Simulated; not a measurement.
# KIr4O8, PBE: a self-consistent calculation at fixed positions

Program: an electronic-structure code (development build), plane waves with its own PAW datasets. The cell is strained, with displaced atoms. It was generated, and needn't be a real material.

## Input

Lengths are in Å, energies in eV and positions fractional. Keys for the starting density, mixing and convergence are left out.

```yaml
crystal:
  lattice:
    - [-0.004551, 0.008782, 3.173352]
    - [5.021747, -4.975308, 1.565407]
    - [5.007727, 4.956737, -1.579927]
  atoms:
    - { symbol: K, position: [0.452956, 0.99984, 0.985667] }
    - { symbol: Ir, position: [0.160404, 0.189568, 0.524497] }
    - { symbol: Ir, position: [0.364168, 0.474542, 0.190243] }
    - { symbol: Ir, position: [0.825335, 0.815209, 0.485213] }
    - { symbol: Ir, position: [0.632778, 0.505642, 0.824721] }
    - { symbol: O, position: [0.51216, 0.278592, 0.377675] }
    - { symbol: O, position: [0.838873, 0.625379, 0.297817] }
    - { symbol: O, position: [0.500867, 0.723108, 0.633672] }
    - { symbol: O, position: [0.151026, 0.382088, 0.711256] }
    - { symbol: O, position: [0.702158, 0.064634, 0.626709] }
    - { symbol: O, position: [0.847162, 0.351006, 0.068098] }
    - { symbol: O, position: [0.193244, 0.941133, 0.362308] }
    - { symbol: O, position: [0.166203, 0.629441, 0.958436] }
kpoints:
  mp_grid: { grid: [6, 3, 3], shift: [0.0, 0.0, 0.0] }
magnetization:
  spin_polarized: false
scf:
  occupations: { method: fermi_dirac }
  lower_state_search: "off"
hamiltonian:
  pseudopotentials: { kind: paw }
  xc: pbe
basis:
  ecutwfc: 420
```

## Result

- Free energy: -53807.6601 eV per cell, -4139.0508 eV per atom (its zero depends on the PAW datasets)
- Energy extrapolated to zero smearing: -53807.5374 eV per cell
- Valence electrons: 125
- k-points at the start of the run: 28
- Spin: not polarised

Electrons near each atom are the smooth valence density's integral over a sphere (radii in Å: K 1.40, Ir 1.40, O 0.95). The spheres may overlap, only waves up to 11 Å⁻¹ are summed, and the values aren't ionic charges.

| Atom | Electrons |
|---|---|
| K 1 | 7.81 |
| Ir 2 | 16.94 |
| Ir 3 | 16.63 |
| Ir 4 | 16.71 |
| Ir 5 | 16.49 |
| O 6 | 5.83 |
| O 7 | 5.75 |
| O 8 | 5.76 |
| O 9 | 5.81 |
| O 10 | 5.88 |
| O 11 | 5.75 |
| O 12 | 5.72 |
| O 13 | 5.76 |

Long-wave Fourier components of the smooth valence density, as its integral over the cell times exp(-iG·r), in electrons:

| h k l | d, Å | Re | Im |
|---|---|---|---|
| 0 1 0 | 7.073 | -17.6 | -2.45 |
| 0 0 1 | 7.047 | -17.8 | 0.22 |
| 0 1 1 | 5.015 | -24.1 | 0.66 |
| 0 1 -1 | 4.970 | -24.7 | -1.53 |
| 0 2 0 | 3.537 | 8.24 | 2.83 |
| 0 0 2 | 3.524 | 10.3 | 0.30 |
| 0 2 1 | 3.172 | 34.4 | 0.74 |
| 0 1 2 | 3.165 | 18.4 | 0.16 |
| 0 2 -1 | 3.150 | 20.9 | -0.02 |
| 0 1 -2 | 3.143 | 34.6 | 1.47 |
| 1 0 -1 | 3.028 | -3.02 | -0.05 |
| 1 0 0 | 3.028 | -7.13 | -0.77 |
| 1 1 0 | 3.023 | -5.95 | -0.04 |
| 1 1 -1 | 3.018 | 0.77 | 0.16 |

This state isn't known to be the ground state.
